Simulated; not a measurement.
# Al6Zr2, HSE06: a self-consistent calculation at fixed positions

Program: an electronic-structure code (development build), plane waves with its own PAW datasets. The cell is strained, with displaced atoms. It was generated, and needn't be a real material.

## Input

Lengths are in Å, energies in eV and positions fractional. Keys for the starting density, mixing and convergence are left out.

```yaml
crystal:
  lattice:
    - [-0.044036, 3.883528, -0.066438]
    - [3.865531, -0.044036, 0.124389]
    - [1.641934, 2.063324, -8.537534]
  atoms:
    - { symbol: Al, position: [0.735556, 0.250437, 0.507588] }
    - { symbol: Al, position: [0.210483, 0.687756, 0.493913] }
    - { symbol: Zr, position: [0.160525, 0.131009, 0.754698] }
    - { symbol: Zr, position: [0.876232, 0.880292, 0.247179] }
    - { symbol: Al, position: [0.517275, 0.005456, 0.015363] }
    - { symbol: Al, position: [0.944807, 0.487701, 0.000547] }
    - { symbol: Al, position: [0.394031, 0.399595, 0.257406] }
    - { symbol: Al, position: [0.636353, 0.612356, 0.726366] }
kpoints:
  mp_grid: { grid: [3, 3, 1], shift: [0, 0, 0] }
magnetization:
  spin_polarized: false
scf:
  occupations: { method: fermi_dirac }
hamiltonian:
  pseudopotentials: { kind: paw }
  xc: hse06
basis:
  ecutwfc: 420
```

## Result

The hybrid ran on the mesh above. Its free energy and density were then corrected to a 5×5×2 mesh, by adding the change that a PBE run showed between the two meshes.

- Free energy: -11601.6428 eV per cell, -1450.2053 eV per atom (its zero depends on the PAW datasets)
- Valence electrons: 42
- k-points at the start of the run: 5
- Spin: not polarised

Electrons near each atom are the smooth valence density's integral over a sphere (radii in Å: Al 1.40, Zr 1.40). The spheres may overlap, only waves up to 11 Å⁻¹ are summed, and the values aren't ionic charges.

| Atom | Electrons |
|---|---|
| Al 1 | 2.45 |
| Al 2 | 2.44 |
| Zr 3 | 10.32 |
| Zr 4 | 10.35 |
| Al 5 | 2.38 |
| Al 6 | 2.38 |
| Al 7 | 2.48 |
| Al 8 | 2.44 |

Long-wave Fourier components of the smooth valence density, as its integral over the cell times exp(-iG·r), in electrons:

| h k l | d, Å | Re | Im |
|---|---|---|---|
| 0 0 1 | 8.550 | 0.01 | -0.25 |
| 0 0 2 | 4.275 | -13.8 | -0.41 |
| 0 1 0 | 3.816 | 8.47 | -0.55 |
| 1 0 1 | 3.812 | 10.3 | -0.82 |
| 1 0 0 | 3.758 | 7.87 | -0.39 |
| 0 1 1 | 3.715 | 10.2 | -0.59 |
| 0 1 -1 | 3.293 | -7.87 | 0.24 |
| 1 0 2 | 3.258 | -6.12 | 1.52 |
| 1 0 -1 | 3.160 | -8.70 | 1.18 |
| 0 1 2 | 3.106 | -7.55 | 0.20 |
| 0 0 3 | 2.850 | -0.55 | -0.07 |
| 1 -1 0 | 2.766 | 9.86 | -0.93 |
| 1 1 1 | 2.708 | 9.56 | -1.91 |
| 1 -1 1 | 2.686 | 1.30 | -0.13 |

This state isn't known to be the ground state.
